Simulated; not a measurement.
# In6Tm2, PBE: a self-consistent calculation at fixed positions

Program: an electronic-structure code (development build), plane waves with its own PAW datasets. The cell matches entry 1539395 of the Crystallography Open Database, at 0.989 times its volume per atom.

## Input

Lengths are in Å, energies in eV and positions fractional. Keys for the starting density, mixing and convergence are left out.

```yaml
crystal:
  lattice:
    - [4.53286952, 0.0, 4.53286952]
    - [0.0, 4.53286952, 0.0]
    - [4.53286952, 0.0, -4.53286952]
  atoms:
    - { symbol: In, position: [0.25, 0.5, 0.75], spin: 0.0 }
    - { symbol: In, position: [0.75, 0.5, 0.25], spin: 0.0 }
    - { symbol: In, position: [0.0, 0.0, 0.5], spin: 0.0 }
    - { symbol: In, position: [0.5, 0.0, 0.0], spin: 0.0 }
    - { symbol: In, position: [0.25, 0.5, 0.25], spin: 0.0 }
    - { symbol: In, position: [0.75, 0.5, 0.75], spin: 0.0 }
    - { symbol: Tm, position: [0.0, 0.0, 0.0], spin: 2.0 }
    - { symbol: Tm, position: [0.5, 0.0, 0.5], spin: 2.0 }
kpoints:
  mp_grid: { grid: [3, 4, 3], shift: [0.5, 0.0, 0.5] }
magnetization:
  spin_polarized: true
scf:
  occupations: { method: methfessel_paxton, width: 0.0133 }
hamiltonian:
  pseudopotentials: { kind: paw }
  xc: pbe
basis:
  ecutwfc: 420
```

## Result

- Free energy: -59412.9700 eV per cell, -7426.6213 eV per atom (its zero depends on the PAW datasets)
- Energy extrapolated to zero smearing: -59412.9700 eV per cell
- Valence electrons: 124
- k-points at the start of the run: 19 (the crystal's symmetry wasn't imposed)
- Spin: collinear
- Total spin moment of the cell: about 2.8 μB

Electrons near each atom are the smooth valence density's integral over a sphere (radii in Å: In 1.40, Tm 1.40). The spheres may overlap, only waves up to 11 Å⁻¹ are summed, and the values aren't ionic charges. The spin moments are the program's own, from other spheres that don't overlap.

| Atom | Electrons | Spin moment, μB |
|---|---|---|
| In 1 | 11.53 | 0.01 |
| In 2 | 11.53 | 0.01 |
| In 3 | 11.54 | 0.00 |
| In 4 | 11.54 | 0.01 |
| In 5 | 11.53 | 0.01 |
| In 6 | 11.53 | 0.01 |
| Tm 7 | 20.93 | 1.34 |
| Tm 8 | 20.93 | 1.34 |

Long-wave Fourier components of the smooth valence density, as its integral over the cell times exp(-iG·r), in electrons:

| h k l | d, Å | Re | Im |
|---|---|---|---|
| 0 1 0 | 4.533 | 18.1 | 0.00 |
| 1 0 1 | 4.533 | 18.0 | 0.00 |
| 1 0 -1 | 4.533 | 18.0 | 0.00 |
| 0 0 2 | 3.205 | 16.5 | 0.00 |
| 1 1 1 | 3.205 | 16.5 | 0.00 |
| 1 1 -1 | 3.205 | 16.5 | 0.00 |
| 1 -1 1 | 3.205 | 16.5 | 0.00 |
| 1 -1 -1 | 3.205 | 16.5 | 0.00 |
| 2 0 0 | 3.205 | 16.5 | 0.00 |
| 0 1 2 | 2.617 | 68.4 | 0.00 |
| 0 1 -2 | 2.617 | 68.4 | 0.00 |
| 2 1 0 | 2.617 | 68.4 | 0.00 |
| 2 -1 0 | 2.617 | 68.4 | 0.00 |
| 0 2 0 | 2.266 | 59.5 | 0.00 |

This state isn't known to be the ground state. An open f shell has many self-consistent states, and a run often ends in a higher one.
